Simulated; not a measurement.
# Cr4V2Si4, PBE: a self-consistent calculation at fixed positions

Program: an electronic-structure code (development build), plane waves with its own PAW datasets. The cell is a known structure type with other elements put in, at an estimated volume. It was generated, and needn't be a real material.

## Input

Lengths are in Å, energies in eV and positions fractional. Keys for the starting density, mixing and convergence are left out.

```yaml
crystal:
  lattice:
    - [3.157799, 0.0, 0.0]
    - [1.5789, -5.136126, 0.0]
    - [0.0, 0.0, -7.744021]
  atoms:
    - { symbol: Cr, position: [0.142, 0.716, 0.931] }
    - { symbol: Cr, position: [0.858, 0.284, 0.431] }
    - { symbol: Cr, position: [0.858, 0.284, 0.069] }
    - { symbol: Cr, position: [0.142, 0.716, 0.569] }
    - { symbol: V, position: [0.406, 0.188, 0.75] }
    - { symbol: V, position: [0.594, 0.812, 0.25] }
    - { symbol: Si, position: [0.755, 0.49, 0.75] }
    - { symbol: Si, position: [0.245, 0.51, 0.25] }
    - { symbol: Si, position: [0.5, 0.0, 0.0] }
    - { symbol: Si, position: [0.5, 0.0, 0.5] }
kpoints:
  mp_grid: { grid: [6, 4, 3], shift: [0.0, 0.0, 0.5] }
magnetization:
  spin_polarized: false
scf:
  occupations: { method: gaussian, width: 0.1595 }
  lower_state_search: "off"
hamiltonian:
  pseudopotentials: { kind: paw }
  xc: pbe
basis:
  ecutwfc: 420
```

## Result

- Free energy: -21875.4927 eV per cell, -2187.5493 eV per atom (its zero depends on the PAW datasets)
- Energy extrapolated to zero smearing: -21875.4220 eV per cell
- Valence electrons: 98
- k-points at the start of the run: 28
- Spin: not polarised

Electrons near each atom are the smooth valence density's integral over a sphere (radii in Å: Cr 1.40, V 1.40, Si 1.40). The spheres may overlap, only waves up to 11 Å⁻¹ are summed, and the values aren't ionic charges.

| Atom | Electrons |
|---|---|
| Cr 1 | 13.83 |
| Cr 2 | 13.83 |
| Cr 3 | 13.83 |
| Cr 4 | 13.83 |
| V 5 | 12.93 |
| V 6 | 12.93 |
| Si 7 | 4.17 |
| Si 8 | 4.17 |
| Si 9 | 4.70 |
| Si 10 | 4.70 |

Long-wave Fourier components of the smooth valence density, as its integral over the cell times exp(-iG·r), in electrons:

| h k l | d, Å | Re | Im |
|---|---|---|---|
| 0 1 0 | 5.136 | -1.78 | 0.00 |
| 0 1 1 | 4.280 | 0.77 | 0.00 |
| 0 1 -1 | 4.280 | -0.77 | 0.00 |
| 0 0 2 | 3.872 | 8.48 | 0.00 |
| 0 1 2 | 3.092 | -6.84 | 0.00 |
| 0 1 -2 | 3.092 | -6.84 | 0.00 |
| 1 0 0 | 3.018 | 7.49 | 0.00 |
| 1 1 0 | 3.018 | 7.49 | 0.00 |
| 1 0 1 | 2.812 | 18.8 | 0.00 |
| 1 0 -1 | 2.812 | -18.8 | 0.00 |
| 1 1 1 | 2.812 | -18.8 | 0.00 |
| 1 1 -1 | 2.812 | 18.8 | 0.00 |
| 0 2 0 | 2.568 | -38.5 | 0.00 |
| 0 2 1 | 2.438 | 15.2 | 0.00 |

This state isn't known to be the ground state.
